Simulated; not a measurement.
# LaFeGe3, PBEsol: a self-consistent calculation at fixed positions

Program: an electronic-structure code (development build), plane waves with its own PAW datasets. The cell is strained, with displaced atoms. It was generated, and needn't be a real material.

## Input

Lengths are in Å, energies in eV and positions fractional. Keys for the starting density, mixing and convergence are left out.

```yaml
crystal:
  lattice:
    - [-0.081027, 4.338006, -0.015898]
    - [4.344362, -0.081027, 0.032678]
    - [2.094347, 2.146646, -5.045692]
  atoms:
    - { symbol: La, position: [0.023639, 0.020316, 0.004184] }
    - { symbol: Fe, position: [0.687327, 0.684301, 0.69474] }
    - { symbol: Ge, position: [0.419547, 0.439967, 0.120707] }
    - { symbol: Ge, position: [0.760746, 0.291602, 0.462213] }
    - { symbol: Ge, position: [0.286824, 0.750093, 0.491668] }
kpoints:
  mp_grid: { grid: [5, 5, 4], shift: [0.5, 0.5, 0.0] }
magnetization:
  spin_polarized: false
scf:
  occupations: { method: fermi_dirac }
  lower_state_search: "off"
hamiltonian:
  pseudopotentials: { kind: paw }
  xc: pbesol
basis:
  ecutwfc: 420
```

## Result

- Free energy: -23373.1833 eV per cell, -4674.6367 eV per atom (its zero depends on the PAW datasets)
- Energy extrapolated to zero smearing: -23373.1404 eV per cell
- Valence electrons: 69
- k-points at the start of the run: 51
- Spin: not polarised

Electrons near each atom are the smooth valence density's integral over a sphere (radii in Å: La 1.40, Fe 1.40, Ge 1.40). The spheres may overlap, only waves up to 11 Å⁻¹ are summed, and the values aren't ionic charges.

| Atom | Electrons |
|---|---|
| La 1 | 8.28 |
| Fe 2 | 16.07 |
| Ge 3 | 13.20 |
| Ge 4 | 12.98 |
| Ge 5 | 12.99 |

Long-wave Fourier components of the smooth valence density, as its integral over the cell times exp(-iG·r), in electrons:

| h k l | d, Å | Re | Im |
|---|---|---|---|
| 0 0 1 | 5.054 | -12.3 | 1.38 |
| 0 1 0 | 4.011 | -12.6 | 7.63 |
| 1 0 1 | 3.994 | -10.8 | -7.20 |
| 1 0 0 | 3.975 | -10.7 | 6.20 |
| 0 1 1 | 3.968 | -13.2 | -5.87 |
| 1 -1 0 | 3.127 | 6.49 | 1.31 |
| 1 1 1 | 3.012 | 4.72 | -2.02 |
| 0 1 -1 | 2.681 | 13.8 | -8.88 |
| 1 -1 1 | 2.678 | 24.1 | 6.79 |
| 1 0 2 | 2.669 | 3.05 | 1.37 |
| 1 0 -1 | 2.651 | 10.8 | -8.36 |
| 0 1 2 | 2.643 | 9.71 | 2.99 |
| 1 -1 -1 | 2.641 | 22.5 | -5.79 |
| 1 1 0 | 2.594 | 18.2 | -6.41 |

This state isn't known to be the ground state.
